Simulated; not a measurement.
# Cu2Ag2Se2, a composed functional: a self-consistent calculation at fixed positions

Program: an electronic-structure code (development build), plane waves with its own PAW datasets. The cell is strained, with displaced atoms. It was generated, and needn't be a real material.

## Input

Lengths are in Å, energies in eV and positions fractional. Keys for the starting density, mixing and convergence are left out.

```yaml
crystal:
  lattice:
    - [4.133874, -0.052362, -0.007461]
    - [-0.051916, 4.13035, 0.054029]
    - [-0.011469, 0.083765, 6.277723]
  atoms:
    - { symbol: Cu, position: [0.248544, 0.749009, 0.106504], spin: 1.0 }
    - { symbol: Cu, position: [0.743185, 0.247492, 0.883117], spin: 1.0 }
    - { symbol: Ag, position: [0.238946, 0.241511, 0.455743] }
    - { symbol: Ag, position: [0.750971, 0.762296, 0.564062] }
    - { symbol: Se, position: [0.252699, 0.247733, 0.873334] }
    - { symbol: Se, position: [0.742479, 0.753197, 0.127244] }
kpoints:
  mp_grid: { grid: [3, 3, 2], shift: [0, 0, 0] }
magnetization:
  spin_polarized: true
scf:
  occupations: { method: fermi_dirac, width: 0.0116 }
hamiltonian:
  pseudopotentials: { kind: paw }
  xc:
    exchange: hjs_pbesol
    correlation: pbesol
    exx: { coeff: 0.186, omega: 0.231 }
basis:
  ecutwfc: 420
```

## Result

The hybrid ran on the mesh above. Its free energy and density were then corrected to a 4×4×3 mesh, by adding the change that a PBEsol run showed between the two meshes.

- Free energy: -39135.1297 eV per cell, -6522.5216 eV per atom (its zero depends on the PAW datasets)
- Valence electrons: 108
- k-points at the start of the run: 10
- Spin: collinear
- Total spin moment of the cell: about 0.0 μB

Electrons near each atom are the smooth valence density's integral over a sphere (radii in Å: Cu 1.40, Ag 1.40, Se 1.40). The spheres may overlap, only waves up to 11 Å⁻¹ are summed, and the values aren't ionic charges. The spin moments are the program's own, from other spheres that don't overlap.

| Atom | Electrons | Spin moment, μB |
|---|---|---|
| Cu 1 | 19.32 | 0.02 |
| Cu 2 | 19.33 | 0.02 |
| Ag 3 | 17.92 | 0.00 |
| Ag 4 | 17.88 | 0.00 |
| Se 5 | 15.68 | 0.02 |
| Se 6 | 15.62 | 0.02 |

Long-wave Fourier components of the smooth valence density, as the integral over the cell of the density times exp(-iG·r), in electrons:

| h k l | d, Å | Re | Im |
|---|---|---|---|
| 0 0 1 | 6.276 | 15.0 | 2.84 |
| 1 0 0 | 4.133 | -0.23 | 0.03 |
| 0 1 0 | 4.128 | 2.57 | -0.01 |
| 0 1 1 | 3.491 | 26.5 | 1.61 |
| 1 0 -1 | 3.457 | 10.2 | 0.34 |
| 1 0 1 | 3.447 | -14.0 | -0.67 |
| 0 1 -1 | 3.408 | -28.8 | 0.82 |
| 0 0 2 | 3.138 | 24.5 | -2.22 |
| 1 -1 0 | 2.958 | 17.5 | 1.05 |
| 1 1 0 | 2.885 | -16.9 | 0.33 |
| 1 -1 -1 | 2.698 | -29.6 | -1.67 |
| 1 -1 1 | 2.654 | -27.9 | -0.33 |
| 1 1 1 | 2.637 | 26.9 | 0.39 |
| 1 1 -1 | 2.605 | 29.5 | 1.71 |

This state isn't known to be the ground state. The atoms' spin moments are those before the correction to the finer mesh.
